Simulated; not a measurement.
# RhNb, PBE: a self-consistent calculation at fixed positions

Program: an electronic-structure code (development build), plane waves with its own PAW datasets. The system is an isolated atom, molecule or cluster in a periodic box.

## Input

Lengths are in Å, energies in eV and positions fractional. Keys for the starting density, mixing and convergence are left out.

```yaml
crystal:
  lattice:
    - [11.407066, 0.0, 0.0]
    - [0.0, 9.279063, 0.0]
    - [0.0, 0.0, 14.163828]
  atoms:
    - { symbol: Rh, position: [0.577563674, 0.48229064, 0.665754197], spin: 3.0 }
    - { symbol: Nb, position: [0.422436326, 0.51770936, 0.334245803], spin: 5.0 }
kpoints:
  mp_grid: { grid: [1, 1, 1], shift: [0.0, 0.0, 0.0] }
magnetization:
  spin_polarized: true
scf:
  occupations: { method: fermi_dirac }
hamiltonian:
  pseudopotentials: { kind: paw }
  xc: pbe
basis:
  ecutwfc: 420
```

## Result

- Free energy: -10942.8041 eV per cell, -5471.4020 eV per atom (its zero depends on the PAW datasets)
- Energy extrapolated to zero smearing: -10942.6232 eV per cell
- Valence electrons: 30
- k-points at the start of the run: 1
- Spin: collinear
- Total spin moment of the cell: about 2.2 μB

Electrons near each atom are the smooth valence density's integral over a sphere (radii in Å: Rh 1.40, Nb 1.40). The spheres may overlap, only waves up to 11 Å⁻¹ are summed, and the values aren't ionic charges. The spin moments are the program's own, from other spheres that don't overlap.

| Atom | Electrons | Spin moment, μB |
|---|---|---|
| Rh 1 | 15.62 | -2.50 |
| Nb 2 | 11.05 | 4.43 |

Long-wave Fourier components of the smooth valence density, as its integral over the cell times exp(-iG·r), in electrons:

| h k l | d, Å | Re | Im |
|---|---|---|---|
| 0 0 1 | 14.164 | -14.7 | 3.63 |
| 1 0 0 | 11.407 | -25.3 | 1.98 |
| 0 1 0 | 9.279 | -27.8 | -0.47 |
| 1 0 1 | 8.884 | 1.21 | -4.23 |
| 1 0 -1 | 8.884 | 23.7 | 2.23 |
| 0 1 1 | 7.762 | 16.3 | -3.40 |
| 0 1 -1 | 7.762 | 11.1 | 3.88 |
| 1 1 0 | 7.198 | 25.0 | -1.56 |
| 1 -1 0 | 7.198 | 22.2 | -2.39 |
| 0 0 2 | 7.082 | -13.1 | -3.71 |
| 1 1 1 | 6.417 | -4.02 | 4.20 |
| 1 1 -1 | 6.417 | -20.5 | -2.62 |
| 1 -1 1 | 6.417 | 1.77 | 4.24 |
| 1 -1 -1 | 6.417 | -23.6 | -1.82 |

This state isn't known to be the ground state.
